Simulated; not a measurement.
# CsHgBr3, Hartree-Fock: a self-consistent calculation at fixed positions

Program: an electronic-structure code (development build), plane waves with its own PAW datasets. The cell is strained, with displaced atoms. It was generated, and needn't be a real material.

## Input

Lengths are in Å, energies in eV and positions fractional. Keys for the starting density, mixing and convergence are left out.

```yaml
crystal:
  lattice:
    - [5.779914, -0.134681, -0.011072]
    - [-0.134681, 5.893434, 0.055873]
    - [-0.011072, 0.055873, 5.901731]
  atoms:
    - { symbol: Cs, position: [0.012006, 0.000977, 0.990039] }
    - { symbol: Hg, position: [0.494623, 0.499944, 0.479351] }
    - { symbol: Br, position: [0.997154, 0.487068, 0.511515] }
    - { symbol: Br, position: [0.485092, 0.991527, 0.518981] }
    - { symbol: Br, position: [0.46862, 0.503175, 0.974488] }
kpoints:
  mp_grid: { grid: [2, 2, 2], shift: [0, 0, 0] }
magnetization:
  spin_polarized: false
scf:
  occupations: { method: fermi_dirac, width: 0.0264 }
hamiltonian:
  pseudopotentials: { kind: paw }
  xc: hf
basis:
  ecutwfc: 420
```

## Result

The hybrid ran on the mesh above. Its free energy and density were then corrected to a 3×3×3 mesh, by adding the change that a PBE run showed between the two meshes.

- Free energy: -27525.1605 eV per cell, -5505.0321 eV per atom (its zero depends on the PAW datasets)
- Valence electrons: 50
- k-points at the start of the run: 8
- Spin: not polarised

Electrons near each atom are the smooth valence density's integral over a sphere (radii in Å: Cs 1.40, Hg 1.40, Br 1.40). The spheres may overlap, only waves up to 11 Å⁻¹ are summed, and the values aren't ionic charges.

| Atom | Electrons |
|---|---|
| Cs 1 | 6.64 |
| Hg 2 | 18.09 |
| Br 3 | 6.13 |
| Br 4 | 6.12 |
| Br 5 | 6.12 |

Long-wave Fourier components of the smooth valence density, as its integral over the cell times exp(-iG·r), in electrons:

| h k l | d, Å | Re | Im |
|---|---|---|---|
| 0 0 1 | 5.901 | -16.3 | 0.20 |
| 0 1 0 | 5.888 | -16.4 | -0.09 |
| 1 0 0 | 5.775 | -16.2 | -2.60 |
| 1 -1 0 | 4.221 | 15.4 | 1.27 |
| 0 1 1 | 4.208 | 15.4 | 1.95 |
| 1 0 -1 | 4.134 | 15.2 | -1.74 |
| 0 1 -1 | 4.129 | 15.3 | -1.57 |
| 1 0 1 | 4.121 | 15.4 | 0.95 |
| 1 1 0 | 4.031 | 15.1 | -0.19 |
| 1 -1 -1 | 3.459 | 1.04 | 1.63 |
| 1 -1 1 | 3.408 | 0.74 | -1.69 |
| 1 1 1 | 3.345 | 0.56 | -0.92 |
| 1 1 -1 | 3.312 | 0.30 | 2.32 |
| 0 0 2 | 2.950 | 22.8 | 3.37 |

This state isn't known to be the ground state.
